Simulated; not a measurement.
# Te10Hf2, r2SCAN: a self-consistent calculation at fixed positions

Program: an electronic-structure code (development build), plane waves with its own PAW datasets. The cell is a slab in vacuum. It was generated, and needn't be a real material.

## Input

Lengths are in Å, energies in eV and positions fractional. Keys for the starting density, mixing and convergence are left out.

```yaml
crystal:
  lattice:
    - [3.966971, 0.0, 0.0]
    - [2.053578, 7.311496, 0.0]
    - [0.0, 0.0, 30.03773797]
  atoms:
    - { symbol: Te, position: [0.627059, 0.67477, 0.56832345] }
    - { symbol: Te, position: [0.307773, 0.36621, 0.3431664] }
    - { symbol: Te, position: [0.17234, 0.584311, 0.48036882] }
    - { symbol: Te, position: [0.793051, 0.413721, 0.71702263] }
    - { symbol: Te, position: [0.84277, 0.425263, 0.40978709] }
    - { symbol: Te, position: [0.181154, 0.588783, 0.64009122] }
    - { symbol: Hf, position: [0.337027, 0.363942, 0.57361704] }
    - { symbol: Hf, position: [0.720939, 0.656963, 0.3381013] }
    - { symbol: Te, position: [0.880929, 0.163192, 0.61102621] }
    - { symbol: Te, position: [0.017597, 0.862579, 0.37706802] }
    - { symbol: Te, position: [0.14156, 0.888727, 0.28297737] }
    - { symbol: Te, position: [0.964925, 0.107814, 0.51810328] }
kpoints:
  mp_grid: { grid: [5, 3, 1], shift: [0.0, 0.5, 0.0] }
magnetization:
  spin_polarized: false
scf:
  occupations: { method: cold, width: 0.0517 }
  lower_state_search: "off"
hamiltonian:
  pseudopotentials: { kind: paw }
  xc: r2scan
efield:
  axis: 3
  dipole_correction: true
basis:
  ecutwfc: 500
```

## Result

- Free energy: -101415.4138 eV per cell, -8451.2845 eV per atom (its zero depends on the PAW datasets)
- Energy extrapolated to zero smearing: -101415.4129 eV per cell
- Valence electrons: 212
- k-points at the start of the run: 8
- Spin: not polarised

Electrons near each atom are the smooth valence density's integral over a sphere (radii in Å: Te 1.40, Hf 1.40). The spheres may overlap, only waves up to 11 Å⁻¹ are summed, and the values aren't ionic charges.

| Atom | Electrons |
|---|---|
| Te 1 | 14.11 |
| Te 2 | 14.25 |
| Te 3 | 14.00 |
| Te 4 | 13.88 |
| Te 5 | 14.15 |
| Te 6 | 14.08 |
| Hf 7 | 24.10 |
| Hf 8 | 24.11 |
| Te 9 | 14.23 |
| Te 10 | 14.24 |
| Te 11 | 14.06 |
| Te 12 | 14.05 |

Long-wave Fourier components of the smooth valence density, as its integral over the cell times exp(-iG·r), in electrons:

| h k l | d, Å | Re | Im |
|---|---|---|---|
| 0 0 1 | 30.038 | -145 | -14.4 |
| 0 0 2 | 15.019 | 16.6 | 4.35 |
| 0 0 3 | 10.013 | 53.0 | 27.7 |
| 0 0 4 | 7.509 | -38.4 | -54.2 |
| 0 1 0 | 7.311 | -55.6 | 3.79 |
| 0 1 1 | 7.104 | 74.5 | -11.1 |
| 0 1 -1 | 7.104 | 4.59 | 18.3 |
| 0 1 2 | 6.574 | -37.8 | -13.5 |
| 0 1 -2 | 6.574 | 26.9 | -19.4 |
| 0 0 5 | 6.008 | 5.55 | 50.0 |
| 0 1 3 | 5.905 | -12.9 | 32.2 |
| 0 1 -3 | 5.905 | -24.9 | 4.24 |
| 0 1 4 | 5.239 | 25.0 | -8.32 |
| 0 1 -4 | 5.239 | 14.4 | 0.58 |

This state isn't known to be the ground state.
